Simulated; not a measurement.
# Sn2LaNi2, r2SCAN with spin-orbit coupling: a self-consistent calculation at fixed positions

Program: an electronic-structure code (development build), plane waves with its own PAW datasets. The cell is strained, with displaced atoms. It was generated, and needn't be a real material.

## Input

Lengths are in Å, energies in eV and positions fractional. Keys for the starting density, mixing and convergence are left out.

```yaml
crystal:
  lattice:
    - [0.109527, 4.545361, 0.105399]
    - [4.4338, 0.109527, 0.053055]
    - [2.211068, 2.207065, -4.87251]
  atoms:
    - { symbol: Sn, position: [0.38273, 0.36254, 0.199727] }
    - { symbol: Sn, position: [0.625941, 0.591856, 0.741492] }
    - { symbol: La, position: [0.959589, 0.999814, 0.030288] }
    - { symbol: Ni, position: [0.766932, 0.23965, 0.484792], spin: 2, spin_axis: [0.38201, 0.38132, -0.84183] }
    - { symbol: Ni, position: [0.274155, 0.757924, 0.510637], spin: 2, spin_axis: [0.38201, 0.38132, -0.84183] }
kpoints:
  mp_grid: { grid: [4, 5, 4], shift: [0.0, 0.5, 0.5] }
magnetization:
  noncollinear: true
  spin_orbit: true
scf:
  occupations: { method: gaussian, width: 0.1193 }
hamiltonian:
  pseudopotentials: { kind: paw_fr }
  xc: r2scan
basis:
  ecutwfc: 500
```

## Result

- Free energy: -29995.1030 eV per cell, -5999.0206 eV per atom (its zero depends on the PAW datasets)
- Energy extrapolated to zero smearing: -29995.0917 eV per cell
- Valence electrons: 75
- k-points at the start of the run: 80
- Spin: spinor wavefunctions, with every site's spin moment under 0.01 μB

Electrons near each atom are the smooth valence density's integral over a sphere (radii in Å: Sn 1.40, La 1.40, Ni 1.38). The spheres may overlap, only waves up to 11 Å⁻¹ are summed, and the values aren't ionic charges.

| Atom | Electrons |
|---|---|
| Sn 1 | 12.76 |
| Sn 2 | 12.83 |
| La 3 | 8.23 |
| Ni 4 | 17.63 |
| Ni 5 | 17.64 |

Long-wave Fourier components of the smooth valence density, as the integral over the cell of the density times exp(-iG·r), in electrons:

| h k l | d, Å | Re | Im |
|---|---|---|---|
| 0 0 1 | 4.947 | -22.2 | -1.32 |
| 1 0 0 | 4.199 | -9.60 | 2.09 |
| 0 1 0 | 4.077 | -7.33 | -2.18 |
| 1 0 1 | 4.053 | -6.46 | -2.46 |
| 0 1 1 | 4.009 | -12.8 | -6.12 |
| 1 1 1 | 3.248 | -6.67 | 8.50 |
| 1 -1 0 | 3.096 | -6.99 | 1.99 |
| 1 1 0 | 2.780 | 30.7 | -2.21 |
| 1 0 -1 | 2.729 | 10.1 | -0.20 |
| 0 1 -1 | 2.674 | 11.9 | 0.27 |
| 1 1 2 | 2.655 | 30.1 | -1.52 |
| 1 -1 -1 | 2.644 | 29.0 | -2.98 |
| 0 1 2 | 2.617 | 15.2 | 2.97 |
| 1 0 2 | 2.610 | 5.25 | 2.57 |

This state isn't known to be the ground state.
